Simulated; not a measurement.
# ZrGe, PBE: a self-consistent calculation at fixed positions

Program: an electronic-structure code (development build), plane waves with its own PAW datasets. The cell is a known structure type with other elements put in, at an estimated volume. It was generated, and needn't be a real material.

## Input

Lengths are in Å, energies in eV and positions fractional. Keys for the starting density, mixing and convergence are left out.

```yaml
crystal:
  lattice:
    - [0.0, 2.671558, 2.671558]
    - [2.671558, 0.0, 2.671558]
    - [2.671558, 2.671558, 0.0]
  atoms:
    - { symbol: Zr, position: [0.0, 0.0, 0.0] }
    - { symbol: Ge, position: [0.5, 0.5, 0.5] }
kpoints:
  mp_grid: { grid: [6, 6, 6], shift: [0.0, 0.0, 0.0] }
magnetization:
  spin_polarized: false
scf:
  occupations: { method: fermi_dirac }
  lower_state_search: "off"
hamiltonian:
  pseudopotentials: { kind: paw }
  xc: pbe
basis:
  ecutwfc: 420
```

## Result

- Free energy: -8480.2430 eV per cell, -4240.1215 eV per atom (its zero depends on the PAW datasets)
- Energy extrapolated to zero smearing: -8480.2349 eV per cell
- Valence electrons: 26
- k-points at the start of the run: 16
- Spin: not polarised

Electrons near each atom are the smooth valence density's integral over a sphere (radii in Å: Zr 1.40, Ge 1.40). The spheres may overlap, only waves up to 11 Å⁻¹ are summed, and the values aren't ionic charges.

| Atom | Electrons |
|---|---|
| Zr 1 | 10.19 |
| Ge 2 | 13.41 |

Long-wave Fourier components of the smooth valence density, as its integral over the cell times exp(-iG·r), in electrons:

| h k l | d, Å | Re | Im |
|---|---|---|---|
| 0 0 1 | 3.085 | -3.78 | 0.00 |
| 0 1 0 | 3.085 | -3.78 | 0.00 |
| 1 0 0 | 3.085 | -3.78 | 0.00 |
| 1 1 1 | 3.085 | -3.78 | 0.00 |
| 0 1 1 | 2.672 | 14.1 | 0.00 |
| 1 0 1 | 2.672 | 14.1 | 0.00 |
| 1 1 0 | 2.672 | 14.1 | 0.00 |
| 1 2 1 | 1.889 | 9.73 | 0.00 |
| 2 1 1 | 1.889 | 9.73 | 0.00 |
| 0 1 -1 | 1.889 | 9.73 | 0.00 |
| 1 0 -1 | 1.889 | 9.73 | 0.00 |
| 1 1 2 | 1.889 | 9.73 | 0.00 |
| 1 -1 0 | 1.889 | 9.73 | 0.00 |
| 0 1 2 | 1.611 | -4.12 | 0.00 |

This state isn't known to be the ground state.
